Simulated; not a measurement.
# CoCa15O16, r2SCAN: a self-consistent calculation at fixed positions

Program: an electronic-structure code (development build), plane waves with its own PAW datasets. The cell is a crystal's, with a point defect. It was generated, and needn't be a real material.

## Input

Lengths are in Å, energies in eV and positions fractional. Keys for the starting density, mixing and convergence are left out.

```yaml
crystal:
  lattice:
    - [-4.86311243, 4.86311243, 4.86311243]
    - [4.86311243, -4.86311243, 4.86311243]
    - [4.86311243, 4.86311243, -4.86311243]
  atoms:
    - { symbol: Co, position: [0.0, 0.0, 0.0], spin: 3.0 }
    - { symbol: Ca, position: [0.0, 0.25, 0.75] }
    - { symbol: Ca, position: [0.0, 0.5, 0.5] }
    - { symbol: Ca, position: [0.0, 0.75, 0.25] }
    - { symbol: Ca, position: [0.25, 0.0, 0.75] }
    - { symbol: Ca, position: [0.25, 0.25, 0.5] }
    - { symbol: Ca, position: [0.25, 0.5, 0.25] }
    - { symbol: Ca, position: [0.25, 0.75, 0.0] }
    - { symbol: Ca, position: [0.5, 0.0, 0.5] }
    - { symbol: Ca, position: [0.5, 0.25, 0.25] }
    - { symbol: Ca, position: [0.5, 0.5, 0.0] }
    - { symbol: Ca, position: [0.5, 0.75, 0.75] }
    - { symbol: Ca, position: [0.75, 0.0, 0.25] }
    - { symbol: Ca, position: [0.75, 0.25, 0.0] }
    - { symbol: Ca, position: [0.75, 0.5, 0.75] }
    - { symbol: Ca, position: [0.75, 0.75, 0.5] }
    - { symbol: O, position: [0.5, 0.5, 0.5] }
    - { symbol: O, position: [0.5, 0.75, 0.25] }
    - { symbol: O, position: [0.5, 0.0, 0.0] }
    - { symbol: O, position: [0.5, 0.25, 0.75] }
    - { symbol: O, position: [0.75, 0.5, 0.25] }
    - { symbol: O, position: [0.75, 0.75, 0.0] }
    - { symbol: O, position: [0.75, 0.0, 0.75] }
    - { symbol: O, position: [0.75, 0.25, 0.5] }
    - { symbol: O, position: [0.0, 0.5, 0.0] }
    - { symbol: O, position: [0.0, 0.75, 0.75] }
    - { symbol: O, position: [0.0, 0.0, 0.5] }
    - { symbol: O, position: [0.0, 0.25, 0.25] }
    - { symbol: O, position: [0.25, 0.5, 0.75] }
    - { symbol: O, position: [0.25, 0.75, 0.5] }
    - { symbol: O, position: [0.25, 0.0, 0.25] }
    - { symbol: O, position: [0.25, 0.25, 0.0] }
kpoints:
  mp_grid: { grid: [3, 3, 3], shift: [0.5, 0.5, 0.5] }
magnetization:
  spin_polarized: true
scf:
  occupations: { method: gaussian, width: 0.025 }
hamiltonian:
  pseudopotentials: { kind: paw }
  xc: r2scan
basis:
  ecutwfc: 500
```

## Result

- Free energy: -41609.6931 eV per cell, -1300.3029 eV per atom (its zero depends on the PAW datasets)
- Energy extrapolated to zero smearing: -41609.6931 eV per cell
- Valence electrons: 263
- k-points at the start of the run: 14 (the crystal's symmetry wasn't imposed)
- Spin: collinear

Electrons near each atom are the smooth valence density's integral over a sphere (radii in Å: Co 1.39, Ca 1.40, O 0.95). The spheres may overlap, only waves up to 11 Å⁻¹ are summed, and the values aren't ionic charges. The spin moments are the program's own, from other spheres that don't overlap.

| Atom | Electrons | Spin moment, μB |
|---|---|---|
| Co 1 | 15.65 | 2.66 |
| Ca 2 | 8.57 | 0.00 |
| Ca 3 | 8.58 | 0.00 |
| Ca 4 | 8.57 | 0.00 |
| Ca 5 | 8.57 | 0.00 |
| Ca 6 | 8.57 | 0.00 |
| Ca 7 | 8.57 | 0.00 |
| Ca 8 | 8.57 | 0.00 |
| Ca 9 | 8.58 | 0.00 |
| Ca 10 | 8.57 | 0.00 |
| Ca 11 | 8.58 | 0.00 |
| Ca 12 | 8.57 | 0.00 |
| Ca 13 | 8.57 | 0.00 |
| Ca 14 | 8.57 | 0.00 |
| Ca 15 | 8.57 | 0.00 |
| Ca 16 | 8.57 | 0.00 |
| O 17 | 5.68 | 0.00 |
| O 18 | 5.69 | 0.00 |
| O 19 | 5.68 | 0.00 |
| O 20 | 5.69 | 0.00 |
| O 21 | 5.69 | 0.00 |
| O 22 | 5.65 | 0.05 |
| O 23 | 5.65 | 0.05 |
| O 24 | 5.69 | 0.00 |
| O 25 | 5.68 | 0.00 |
| O 26 | 5.65 | 0.05 |
| O 27 | 5.68 | 0.00 |
| O 28 | 5.65 | 0.05 |
| O 29 | 5.69 | 0.00 |
| O 30 | 5.69 | 0.00 |
| O 31 | 5.65 | 0.05 |
| O 32 | 5.65 | 0.05 |

Long-wave Fourier components of the smooth valence density, as its integral over the cell times exp(-iG·r), in electrons:

| h k l | d, Å | Re | Im |
|---|---|---|---|
| 0 0 1 | 6.878 | 7.10 | 0.00 |
| 0 1 0 | 6.878 | 7.11 | 0.00 |
| 0 1 -1 | 6.878 | 7.11 | 0.00 |
| 1 0 0 | 6.878 | 7.10 | 0.00 |
| 1 0 -1 | 6.878 | 7.10 | 0.00 |
| 1 -1 0 | 6.878 | 7.11 | 0.00 |
| 1 1 -1 | 4.863 | 7.02 | 0.00 |
| 1 -1 1 | 4.863 | 7.02 | 0.00 |
| 1 -1 -1 | 4.863 | 7.02 | 0.00 |
| 0 1 1 | 3.971 | 7.04 | 0.00 |
| 0 1 -2 | 3.971 | 7.04 | 0.00 |
| 1 0 1 | 3.971 | 7.04 | 0.00 |
| 1 0 -2 | 3.971 | 7.04 | 0.00 |
| 1 -2 0 | 3.971 | 7.06 | 0.00 |

This state isn't known to be the ground state.
